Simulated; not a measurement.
# C4Cl4H8F4, r2SCAN: a self-consistent calculation at fixed positions

Program: an electronic-structure code (development build), plane waves with its own PAW datasets. The cell is a crystal's, with a point defect. It was generated, and needn't be a real material.

## Input

Lengths are in Å, energies in eV and positions fractional. Keys for the starting density, mixing and convergence are left out.

```yaml
crystal:
  lattice:
    - [6.713972, -0.079416, -0.115273]
    - [-0.097344, 8.264466, -0.010368]
    - [-1.637327, 0.012445, 4.911439]
  atoms:
    - { symbol: C, position: [0.20466, 0.440602, 0.356948] }
    - { symbol: Cl, position: [0.197122, 0.937339, 0.370191] }
    - { symbol: C, position: [0.811172, 0.178487, 0.630793] }
    - { symbol: C, position: [0.801831, 0.678052, 0.635204] }
    - { symbol: H, position: [0.14959, 0.303954, 0.283023] }
    - { symbol: H, position: [0.157249, 0.805528, 0.296279] }
    - { symbol: H, position: [0.839569, 0.059217, 0.686543] }
    - { symbol: H, position: [0.850657, 0.552669, 0.733866] }
    - { symbol: H, position: [0.271182, 0.446587, 0.573673] }
    - { symbol: H, position: [0.268569, 0.937467, 0.563949] }
    - { symbol: H, position: [0.726732, 0.197721, 0.427111] }
    - { symbol: H, position: [0.725898, 0.693317, 0.414627] }
    - { symbol: C, position: [0.366978, 0.512585, 0.153881] }
    - { symbol: Cl, position: [0.364744, 0.005383, 0.179743] }
    - { symbol: Cl, position: [0.646251, 0.254152, 0.83366] }
    - { symbol: Cl, position: [0.640327, 0.745094, 0.83075] }
    - { symbol: F, position: [0.012484, 0.026661, 0.246884] }
    - { symbol: F, position: [0.012534, 0.511528, 0.245382] }
    - { symbol: F, position: [0.974445, 0.26876, 0.726889] }
    - { symbol: F, position: [0.979535, 0.772461, 0.736762] }
kpoints:
  mp_grid: { grid: [3, 2, 4], shift: [0.5, 0.0, 0.0] }
magnetization:
  spin_polarized: false
scf:
  occupations: { method: fermi_dirac }
  lower_state_search: "off"
hamiltonian:
  pseudopotentials: { kind: paw }
  xc: r2scan
basis:
  ecutwfc: 500
```

## Result

- Free energy: -8681.9719 eV per cell, -434.0986 eV per atom (its zero depends on the PAW datasets)
- Energy extrapolated to zero smearing: -8681.8102 eV per cell
- Valence electrons: 80
- k-points at the start of the run: 14
- Spin: not polarised

Electrons near each atom are the smooth valence density's integral over a sphere (radii in Å: C 1.06, Cl 1.28, H 0.66, F 0.96). The spheres may overlap, only waves up to 11 Å⁻¹ are summed, and the values aren't ionic charges.

| Atom | Electrons |
|---|---|
| C 1 | 4.54 |
| Cl 2 | 9.31 |
| C 3 | 5.20 |
| C 4 | 4.66 |
| H 5 | 0.77 |
| H 6 | 0.97 |
| H 7 | 0.97 |
| H 8 | 0.80 |
| H 9 | 0.91 |
| H 10 | 1.36 |
| H 11 | 0.97 |
| H 12 | 0.87 |
| C 13 | 3.11 |
| Cl 14 | 6.63 |
| Cl 15 | 6.27 |
| Cl 16 | 6.33 |
| F 17 | 7.07 |
| F 18 | 6.86 |
| F 19 | 6.97 |
| F 20 | 6.87 |

Long-wave Fourier components of the smooth valence density, as its integral over the cell times exp(-iG·r), in electrons:

| h k l | d, Å | Re | Im |
|---|---|---|---|
| 0 1 0 | 8.263 | 4.45 | 0.43 |
| 1 0 0 | 6.332 | 19.1 | 0.83 |
| 1 -1 0 | 5.083 | -1.58 | -2.93 |
| 1 1 0 | 4.970 | 0.80 | -4.23 |
| 0 0 1 | 4.883 | -5.09 | 0.17 |
| 1 0 -1 | 4.694 | 16.4 | 3.54 |
| 0 1 -1 | 4.209 | -1.15 | 2.81 |
| 0 1 1 | 4.198 | -1.64 | -3.11 |
| 0 2 0 | 4.131 | -0.18 | 0.25 |
| 1 -1 -1 | 4.107 | 1.76 | -0.98 |
| 1 1 -1 | 4.057 | 1.12 | -0.33 |
| 1 -2 0 | 3.497 | -9.12 | -22.2 |
| 1 2 0 | 3.424 | 11.4 | -20.4 |
| 1 0 1 | 3.363 | -28.9 | 0.73 |

This state isn't known to be the ground state.
